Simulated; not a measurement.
# O8TaRb3, r2SCAN: a self-consistent calculation at fixed positions

Program: an electronic-structure code (development build), plane waves with its own PAW datasets. The cell is strained, with displaced atoms. It was generated, and needn't be a real material. It carries a charge of +2 e.

## Input

Lengths are in Å, energies in eV and positions fractional. Keys for the starting density, mixing and convergence are left out.

```yaml
crystal:
  lattice:
    - [-3.49568, 3.51087, 3.875904]
    - [3.432343, -3.507813, 3.81782]
    - [3.553811, 3.565944, -3.87323]
  atoms:
    - { symbol: O, position: [0.304314, 0.337076, 0.271857] }
    - { symbol: O, position: [0.64837, 0.938334, 0.988438] }
    - { symbol: O, position: [0.054527, 0.106102, 0.733936] }
    - { symbol: O, position: [0.936604, 0.632614, 0.984048] }
    - { symbol: Ta, position: [0.005542, 0.014252, 0.009327] }
    - { symbol: Rb, position: [0.495915, 0.493084, 0.992121] }
    - { symbol: O, position: [0.247933, 0.25279, 0.418948] }
    - { symbol: O, position: [0.688055, 0.141237, 0.971615] }
    - { symbol: O, position: [0.816245, 0.868816, 0.589772] }
    - { symbol: O, position: [0.163127, 0.74114, 0.996046] }
    - { symbol: Rb, position: [0.709983, 0.242278, 0.457525] }
    - { symbol: Rb, position: [0.222728, 0.738173, 0.47003] }
kpoints:
  mp_grid: { grid: [4, 4, 4], shift: [0.5, 0.0, 0.5] }
magnetization:
  spin_polarized: false
scf:
  occupations: { method: fermi_dirac }
  lower_state_search: "off"
hamiltonian:
  pseudopotentials: { kind: paw }
  xc: r2scan
total_charge: 2
basis:
  ecutwfc: 500
```

## Result

- Free energy: -24333.4806 eV per cell, -2027.7900 eV per atom (its zero depends on the PAW datasets)
- Energy extrapolated to zero smearing: -24333.2970 eV per cell
- Valence electrons: 86
- k-points at the start of the run: 32
- Spin: not polarised

Electrons near each atom are the smooth valence density's integral over a sphere (radii in Å: O 0.95, Ta 1.40, Rb 1.40). The spheres may overlap, only waves up to 11 Å⁻¹ are summed, and the values aren't ionic charges.

| Atom | Electrons |
|---|---|
| O 1 | 5.93 |
| O 2 | 5.93 |
| O 3 | 5.62 |
| O 4 | 5.71 |
| Ta 5 | 11.37 |
| Rb 6 | 7.47 |
| O 7 | 5.83 |
| O 8 | 5.88 |
| O 9 | 5.61 |
| O 10 | 5.71 |
| Rb 11 | 7.47 |
| Rb 12 | 7.47 |

Long-wave Fourier components of the smooth valence density, as the integral over the cell of the density times exp(-iG·r), in electrons:

| h k l | d, Å | Re | Im |
|---|---|---|---|
| 1 0 -1 | 5.213 | 13.2 | 0.48 |
| 1 0 0 | 5.210 | 10.5 | -1.23 |
| 0 1 -1 | 5.205 | 10.8 | -0.36 |
| 0 1 0 | 5.130 | 12.2 | -3.31 |
| 0 0 1 | 5.013 | 14.1 | -0.86 |
| 1 -1 0 | 4.930 | 11.0 | 2.30 |
| 1 1 -1 | 3.846 | 2.10 | -0.12 |
| 1 -1 1 | 3.538 | 0.10 | 0.13 |
| 1 -1 -1 | 3.492 | 3.40 | -1.53 |
| 1 1 -2 | 3.068 | 14.7 | 14.0 |
| 2 0 -1 | 3.051 | 17.9 | -15.7 |
| 1 1 0 | 3.036 | 10.2 | 15.6 |
| 0 2 -1 | 3.015 | 13.8 | -15.9 |
| 0 1 -2 | 2.944 | -2.04 | 14.7 |

This state isn't known to be the ground state.
